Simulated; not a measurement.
# As4BrO6K, r2SCAN: a self-consistent calculation at fixed positions

Program: an electronic-structure code (development build), plane waves with its own PAW datasets. The cell is a known structure type with other elements put in, at an estimated volume, with no exact symmetry. It was generated, and needn't be a real material.

## Input

Lengths are in Å, energies in eV and positions fractional. Keys for the starting density, mixing and convergence are left out.

```yaml
crystal:
  lattice:
    - [2.71768518, 4.62862344, -0.00913774]
    - [-2.68480549, 4.60964, -0.02036498]
    - [0.01914527, -0.02904761, 9.35028701]
  atoms:
    - { symbol: As, position: [0.335867, 0.33039, 0.210712] }
    - { symbol: As, position: [0.682146, 0.666554, 0.202746] }
    - { symbol: As, position: [0.353638, 0.335425, 0.791387] }
    - { symbol: As, position: [0.664984, 0.671458, 0.792104] }
    - { symbol: Br, position: [0.006731, 0.989556, 0.000768] }
    - { symbol: O, position: [0.50641, 0.500258, 0.320863] }
    - { symbol: O, position: [0.495847, 0.002064, 0.321291] }
    - { symbol: O, position: [0.990494, 0.507885, 0.317285] }
    - { symbol: O, position: [0.017141, 0.485617, 0.680598] }
    - { symbol: O, position: [0.502309, 0.993097, 0.69285] }
    - { symbol: O, position: [0.483835, 0.514189, 0.682485] }
    - { symbol: K, position: [0.994932, 0.012328, 0.494077] }
kpoints:
  mp_grid: { grid: [4, 4, 2], shift: [0.0, 0.0, 0.0] }
magnetization:
  spin_polarized: false
scf:
  occupations: { method: fermi_dirac }
  lower_state_search: "off"
hamiltonian:
  pseudopotentials: { kind: paw }
  xc: r2scan
basis:
  ecutwfc: 500
```

## Result

- Free energy: -27205.6910 eV per cell, -2267.1409 eV per atom (its zero depends on the PAW datasets)
- Energy extrapolated to zero smearing: -27205.6910 eV per cell
- Valence electrons: 112
- k-points at the start of the run: 20
- Spin: not polarised

Electrons near each atom are the smooth valence density's integral over a sphere (radii in Å: As 1.40, Br 1.40, O 0.95, K 1.40). The spheres may overlap, only waves up to 11 Å⁻¹ are summed, and the values aren't ionic charges.

| Atom | Electrons |
|---|---|
| As 1 | 14.58 |
| As 2 | 14.56 |
| As 3 | 14.89 |
| As 4 | 14.71 |
| Br 5 | 6.05 |
| O 6 | 5.68 |
| O 7 | 5.70 |
| O 8 | 5.74 |
| O 9 | 5.67 |
| O 10 | 5.80 |
| O 11 | 5.79 |
| K 12 | 7.77 |

Long-wave Fourier components of the smooth valence density, as its integral over the cell times exp(-iG·r), in electrons:

| h k l | d, Å | Re | Im |
|---|---|---|---|
| 0 0 1 | 9.350 | -1.28 | -0.04 |
| 1 0 0 | 4.678 | -23.9 | 0.76 |
| 0 0 2 | 4.675 | -51.1 | 0.82 |
| 0 1 0 | 4.649 | -23.1 | 0.37 |
| 1 1 0 | 4.619 | -23.0 | 0.95 |
| 1 0 1 | 4.184 | -3.07 | -1.83 |
| 1 0 -1 | 4.183 | -5.09 | 3.36 |
| 0 1 -1 | 4.174 | -2.88 | 1.32 |
| 0 1 1 | 4.152 | -3.90 | 1.03 |
| 1 1 -1 | 4.152 | -3.59 | -1.31 |
| 1 1 1 | 4.131 | -4.44 | 2.14 |
| 0 1 -2 | 3.308 | 31.5 | -1.09 |
| 1 0 2 | 3.307 | 33.1 | -1.45 |
| 1 0 -2 | 3.306 | 33.8 | 1.23 |

This state isn't known to be the ground state.
